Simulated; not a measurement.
# Na2O8V2Ca2, PBE: a self-consistent calculation at fixed positions

Program: an electronic-structure code (development build), plane waves with its own PAW datasets. The cell is disordered. It was generated, and needn't be a real material.

## Input

Lengths are in Å, energies in eV and positions fractional. Keys for the starting density, mixing and convergence are left out.

```yaml
crystal:
  lattice:
    - [5.143575, -0.210167, -0.351043]
    - [-0.230326, 6.836199, -0.313394]
    - [0.102333, 0.430949, 6.276757]
  atoms:
    - { symbol: Na, position: [0.528425, 0.3824, 0.989538] }
    - { symbol: Na, position: [0.789655, 0.321503, 0.422261] }
    - { symbol: O, position: [0.134508, 0.829904, 0.676947] }
    - { symbol: O, position: [0.519071, 0.740565, 0.234802] }
    - { symbol: O, position: [0.480346, 0.967652, 0.779966] }
    - { symbol: O, position: [0.919738, 0.95209, 0.404114] }
    - { symbol: O, position: [0.406975, 0.532409, 0.394249] }
    - { symbol: O, position: [0.388367, 0.130503, 0.25687] }
    - { symbol: O, position: [0.633506, 0.986255, 0.17907] }
    - { symbol: O, position: [0.564482, 0.962451, 0.456743] }
    - { symbol: V, position: [0.697937, 0.6883, 0.661602] }
    - { symbol: V, position: [0.287879, 0.226553, 0.590762] }
    - { symbol: Ca, position: [0.061148, 0.627166, 0.107898] }
    - { symbol: Ca, position: [0.021448, 0.083548, 0.98276] }
kpoints:
  mp_grid: { grid: [4, 3, 3], shift: [0.0, 0.5, 0.5] }
magnetization:
  spin_polarized: false
scf:
  occupations: { method: fermi_dirac }
  lower_state_search: "off"
hamiltonian:
  pseudopotentials: { kind: paw }
  xc: pbe
basis:
  ecutwfc: 420
```

## Result

- Free energy: -16946.7915 eV per cell, -1210.4851 eV per atom (its zero depends on the PAW datasets)
- Energy extrapolated to zero smearing: -16946.4896 eV per cell
- Valence electrons: 112
- k-points at the start of the run: 19
- Spin: not polarised

Electrons near each atom are the smooth valence density's integral over a sphere (radii in Å: Na 1.40, O 0.95, V 1.40, Ca 1.40). The spheres may overlap, only waves up to 11 Å⁻¹ are summed, and the values aren't ionic charges.

| Atom | Electrons |
|---|---|
| Na 1 | 8.39 |
| Na 2 | 8.37 |
| O 3 | 5.33 |
| O 4 | 5.37 |
| O 5 | 5.36 |
| O 6 | 5.32 |
| O 7 | 5.44 |
| O 8 | 5.46 |
| O 9 | 5.38 |
| O 10 | 5.31 |
| V 11 | 11.50 |
| V 12 | 11.59 |
| Ca 13 | 8.33 |
| Ca 14 | 8.41 |

Long-wave Fourier components of the smooth valence density, as its integral over the cell times exp(-iG·r), in electrons:

| h k l | d, Å | Re | Im |
|---|---|---|---|
| 0 1 0 | 6.829 | 11.9 | 0.37 |
| 0 0 1 | 6.282 | -13.2 | -5.41 |
| 1 0 0 | 5.139 | -16.7 | 2.71 |
| 0 1 1 | 4.666 | -5.98 | 1.53 |
| 0 1 -1 | 4.582 | 0.74 | -0.28 |
| 1 -1 0 | 4.252 | 12.0 | -4.71 |
| 1 0 -1 | 4.085 | 2.60 | -5.94 |
| 1 1 0 | 3.975 | -7.75 | 0.69 |
| 1 0 1 | 3.878 | 9.74 | -0.01 |
| 1 -1 -1 | 3.615 | -15.2 | -14.6 |
| 1 -1 1 | 3.434 | 6.17 | 9.05 |
| 0 2 0 | 3.414 | -2.13 | -3.75 |
| 1 1 -1 | 3.406 | 0.38 | 12.2 |
| 1 1 1 | 3.314 | 17.4 | -0.61 |

This state isn't known to be the ground state.
